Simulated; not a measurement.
# Ge4Te4, a composed functional: a self-consistent calculation at fixed positions

Program: an electronic-structure code (development build), plane waves with its own PAW datasets. The cell is a known structure type with other elements put in, at an estimated volume. It was generated, and needn't be a real material.

## Input

Lengths are in Å, energies in eV and positions fractional. Keys for the starting density, mixing and convergence are left out.

```yaml
crystal:
  lattice:
    - [4.67972, 0.0, 0.0]
    - [0.0, 4.0814, 0.0]
    - [0.0, 0.0, 11.528353]
  atoms:
    - { symbol: Ge, position: [0.106, 0.25, 0.879] }
    - { symbol: Ge, position: [0.394, 0.25, 0.379] }
    - { symbol: Ge, position: [0.606, 0.75, 0.621] }
    - { symbol: Ge, position: [0.894, 0.75, 0.121] }
    - { symbol: Te, position: [0.503, 0.25, 0.148] }
    - { symbol: Te, position: [0.997, 0.25, 0.648] }
    - { symbol: Te, position: [0.003, 0.75, 0.352] }
    - { symbol: Te, position: [0.497, 0.75, 0.852] }
kpoints:
  mp_grid: { grid: [3, 3, 1], shift: [0, 0, 0] }
magnetization:
  spin_polarized: false
scf:
  occupations: { method: fermi_dirac }
hamiltonian:
  pseudopotentials: { kind: paw }
  xc: { preset: r2scan0, exx: 0.328 }
basis:
  ecutwfc: 500
```

## Result

The hybrid ran on the mesh above. Its free energy and density were then corrected to a 4×5×2 mesh, by adding the change that an r2SCAN run showed between the two meshes.

- Free energy: -45185.7472 eV per cell, -5648.2184 eV per atom (its zero depends on the PAW datasets)
- Valence electrons: 120
- k-points at the start of the run: 4
- Spin: not polarised

Electrons near each atom are the smooth valence density's integral over a sphere (radii in Å: Ge 1.40, Te 1.40). The spheres may overlap, only waves up to 11 Å⁻¹ are summed, and the values aren't ionic charges.

| Atom | Electrons |
|---|---|
| Ge 1 | 12.65 |
| Ge 2 | 12.65 |
| Ge 3 | 12.65 |
| Ge 4 | 12.65 |
| Te 5 | 14.15 |
| Te 6 | 14.15 |
| Te 7 | 14.15 |
| Te 8 | 14.15 |

Long-wave Fourier components of the smooth valence density, as its integral over the cell times exp(-iG·r), in electrons:

| h k l | d, Å | Re | Im |
|---|---|---|---|
| 0 0 2 | 5.764 | -12.9 | 0.00 |
| 1 0 1 | 4.336 | -2.89 | 0.00 |
| 1 0 -1 | 4.336 | -2.89 | 0.00 |
| 1 0 2 | 3.633 | 26.8 | 0.00 |
| 1 0 -2 | 3.633 | -26.8 | 0.00 |
| 0 1 2 | 3.331 | 1.32 | 0.00 |
| 0 1 -2 | 3.331 | -1.32 | 0.00 |
| 1 1 0 | 3.076 | -23.3 | 0.00 |
| 1 -1 0 | 3.076 | 23.3 | 0.00 |
| 1 1 1 | 2.972 | 50.6 | 0.00 |
| 1 1 -1 | 2.972 | -50.6 | 0.00 |
| 1 -1 1 | 2.972 | -50.6 | 0.00 |
| 1 -1 -1 | 2.972 | 50.6 | 0.00 |
| 1 0 3 | 2.970 | 15.5 | 0.00 |

This state isn't known to be the ground state.
